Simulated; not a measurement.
# Si2Te2Cd2, PBEsol: a self-consistent calculation at fixed positions

Program: an electronic-structure code (development build), plane waves with its own PAW datasets. The cell is a known structure type with other elements put in, then strained and with its atoms displaced. It was generated, and needn't be a real material.

## Input

Lengths are in Å, energies in eV and positions fractional. Keys for the starting density, mixing and convergence are left out.

```yaml
crystal:
  lattice:
    - [6.706265, 0.02399, 0.008708]
    - [0.385866, 5.312413, 3.491531]
    - [-1.042429, -0.911801, 3.495327]
  atoms:
    - { symbol: Si, position: [0.761456, 0.514645, 0.612379] }
    - { symbol: Si, position: [0.246268, 0.489745, 0.359628] }
    - { symbol: Te, position: [0.0891, 0.255316, 0.914291] }
    - { symbol: Te, position: [0.912728, 0.746379, 0.095805] }
    - { symbol: Cd, position: [0.6556, 0.200249, 0.207669] }
    - { symbol: Cd, position: [0.377873, 0.800069, 0.771989] }
kpoints:
  mp_grid: { grid: [3, 3, 5], shift: [0.5, 0.5, 0.0] }
magnetization:
  spin_polarized: false
scf:
  occupations: { method: gaussian, width: 0.0124 }
  lower_state_search: "off"
hamiltonian:
  pseudopotentials: { kind: paw }
  xc: pbesol
basis:
  ecutwfc: 420
```

## Result

- Free energy: -31411.8482 eV per cell, -5235.3080 eV per atom (its zero depends on the PAW datasets)
- Energy extrapolated to zero smearing: -31411.8482 eV per cell
- Valence electrons: 80
- k-points at the start of the run: 23
- Spin: not polarised

Electrons near each atom are the smooth valence density's integral over a sphere (radii in Å: Si 1.40, Te 1.40, Cd 1.40). The spheres may overlap, only waves up to 11 Å⁻¹ are summed, and the values aren't ionic charges.

| Atom | Electrons |
|---|---|
| Si 1 | 3.36 |
| Si 2 | 3.29 |
| Te 3 | 14.25 |
| Te 4 | 14.25 |
| Cd 5 | 18.64 |
| Cd 6 | 18.63 |

Long-wave Fourier components of the smooth valence density, as its integral over the cell times exp(-iG·r), in electrons:

| h k l | d, Å | Re | Im |
|---|---|---|---|
| 1 0 0 | 6.364 | 0.85 | 2.29 |
| 0 1 0 | 6.018 | 4.45 | 0.07 |
| 1 1 0 | 4.763 | 3.31 | -1.72 |
| 1 -1 0 | 4.065 | -17.4 | 3.04 |
| 1 0 -1 | 3.498 | -14.4 | 4.37 |
| 0 1 1 | 3.496 | -12.7 | -1.87 |
| 0 0 1 | 3.421 | 21.3 | -0.34 |
| 1 -1 -1 | 3.404 | 21.6 | -0.10 |
| 2 0 0 | 3.182 | 1.63 | 1.03 |
| 2 1 0 | 3.016 | -41.2 | 5.76 |
| 0 2 0 | 3.009 | -38.5 | 0.19 |
| 1 2 0 | 2.902 | 10.7 | -2.50 |
| 1 1 1 | 2.809 | 25.1 | -0.95 |
| 2 0 -1 | 2.802 | 22.3 | -6.64 |

This state isn't known to be the ground state.
